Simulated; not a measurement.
# NdZr7O16, r2SCAN: a self-consistent calculation at fixed positions

Program: an electronic-structure code (development build), plane waves with its own PAW datasets. The cell is a crystal's, with a point defect. It was generated, and needn't be a real material.

## Input

Lengths are in Å, energies in eV and positions fractional. Keys for the starting density, mixing and convergence are left out.

```yaml
crystal:
  lattice:
    - [0.0, 5.13500587, 5.13500587]
    - [5.13500587, 0.0, 5.13500587]
    - [5.13500587, 5.13500587, 0.0]
  atoms:
    - { symbol: Nd, position: [0.0, 0.0, 0.0], spin: 3.0 }
    - { symbol: Zr, position: [0.0, 0.0, 0.5] }
    - { symbol: Zr, position: [0.0, 0.5, 0.0] }
    - { symbol: Zr, position: [0.0, 0.5, 0.5] }
    - { symbol: Zr, position: [0.5, 0.0, 0.0] }
    - { symbol: Zr, position: [0.5, 0.0, 0.5] }
    - { symbol: Zr, position: [0.5, 0.5, 0.0] }
    - { symbol: Zr, position: [0.5, 0.5, 0.5] }
    - { symbol: O, position: [0.125, 0.125, 0.125] }
    - { symbol: O, position: [0.125, 0.125, 0.625] }
    - { symbol: O, position: [0.125, 0.625, 0.125] }
    - { symbol: O, position: [0.125, 0.625, 0.625] }
    - { symbol: O, position: [0.625, 0.125, 0.125] }
    - { symbol: O, position: [0.625, 0.125, 0.625] }
    - { symbol: O, position: [0.625, 0.625, 0.125] }
    - { symbol: O, position: [0.625, 0.625, 0.625] }
    - { symbol: O, position: [0.375, 0.375, 0.375] }
    - { symbol: O, position: [0.375, 0.375, 0.875] }
    - { symbol: O, position: [0.375, 0.875, 0.375] }
    - { symbol: O, position: [0.375, 0.875, 0.875] }
    - { symbol: O, position: [0.875, 0.375, 0.375] }
    - { symbol: O, position: [0.875, 0.375, 0.875] }
    - { symbol: O, position: [0.875, 0.875, 0.375] }
    - { symbol: O, position: [0.875, 0.875, 0.875] }
kpoints:
  mp_grid: { grid: [3, 3, 3], shift: [0.0, 0.0, 0.0] }
magnetization:
  spin_polarized: true
scf:
  occupations: { method: fermi_dirac }
hamiltonian:
  pseudopotentials: { kind: paw }
  xc: r2scan
basis:
  ecutwfc: 500
total_charge: -1
```

## Result

- Free energy: -45838.7922 eV per cell, -1909.9497 eV per atom (its zero depends on the PAW datasets)
- Energy extrapolated to zero smearing: -45838.7856 eV per cell
- Valence electrons: 195
- k-points at the start of the run: 14 (the crystal's symmetry wasn't imposed)
- Spin: collinear
- Total spin moment of the cell: about 3.0 μB

Electrons near each atom are the smooth valence density's integral over a sphere (radii in Å: Nd 1.40, Zr 1.40, O 0.95). The spheres may overlap, only waves up to 11 Å⁻¹ are summed, and the values aren't ionic charges. The spin moments are the program's own, from other spheres that don't overlap.

| Atom | Electrons | Spin moment, μB |
|---|---|---|
| Nd 1 | 12.13 | 2.80 |
| Zr 2 | 10.07 | 0.00 |
| Zr 3 | 10.07 | 0.00 |
| Zr 4 | 10.07 | 0.00 |
| Zr 5 | 10.07 | 0.00 |
| Zr 6 | 10.07 | 0.00 |
| Zr 7 | 10.07 | 0.00 |
| Zr 8 | 10.07 | 0.00 |
| O 9 | 5.84 | 0.00 |
| O 10 | 5.84 | 0.00 |
| O 11 | 5.84 | 0.00 |
| O 12 | 5.83 | 0.00 |
| O 13 | 5.84 | 0.00 |
| O 14 | 5.83 | 0.00 |
| O 15 | 5.83 | 0.00 |
| O 16 | 5.83 | 0.00 |
| O 17 | 5.83 | 0.00 |
| O 18 | 5.83 | 0.00 |
| O 19 | 5.83 | 0.00 |
| O 20 | 5.84 | 0.00 |
| O 21 | 5.83 | 0.00 |
| O 22 | 5.84 | 0.00 |
| O 23 | 5.84 | 0.00 |
| O 24 | 5.84 | 0.00 |

Long-wave Fourier components of the smooth valence density, as its integral over the cell times exp(-iG·r), in electrons:

| h k l | d, Å | Re | Im |
|---|---|---|---|
| 0 0 1 | 5.929 | 1.73 | 0.00 |
| 0 1 0 | 5.929 | 1.73 | 0.00 |
| 1 0 0 | 5.929 | 1.73 | 0.00 |
| 1 1 1 | 5.929 | 1.73 | 0.00 |
| 0 1 1 | 5.135 | 1.54 | 0.00 |
| 1 0 1 | 5.135 | 1.54 | 0.00 |
| 1 1 0 | 5.135 | 1.54 | 0.00 |
| 0 1 -1 | 3.631 | 1.22 | 0.00 |
| 1 0 -1 | 3.631 | 1.22 | 0.00 |
| 1 1 2 | 3.631 | 1.22 | 0.00 |
| 1 2 1 | 3.631 | 1.22 | 0.00 |
| 1 -1 0 | 3.631 | 1.22 | 0.00 |
| 2 1 1 | 3.631 | 1.22 | 0.00 |
| 0 1 2 | 3.096 | 0.87 | 0.00 |

This state isn't known to be the ground state. An open f shell has many self-consistent states, and a run often ends in a higher one.
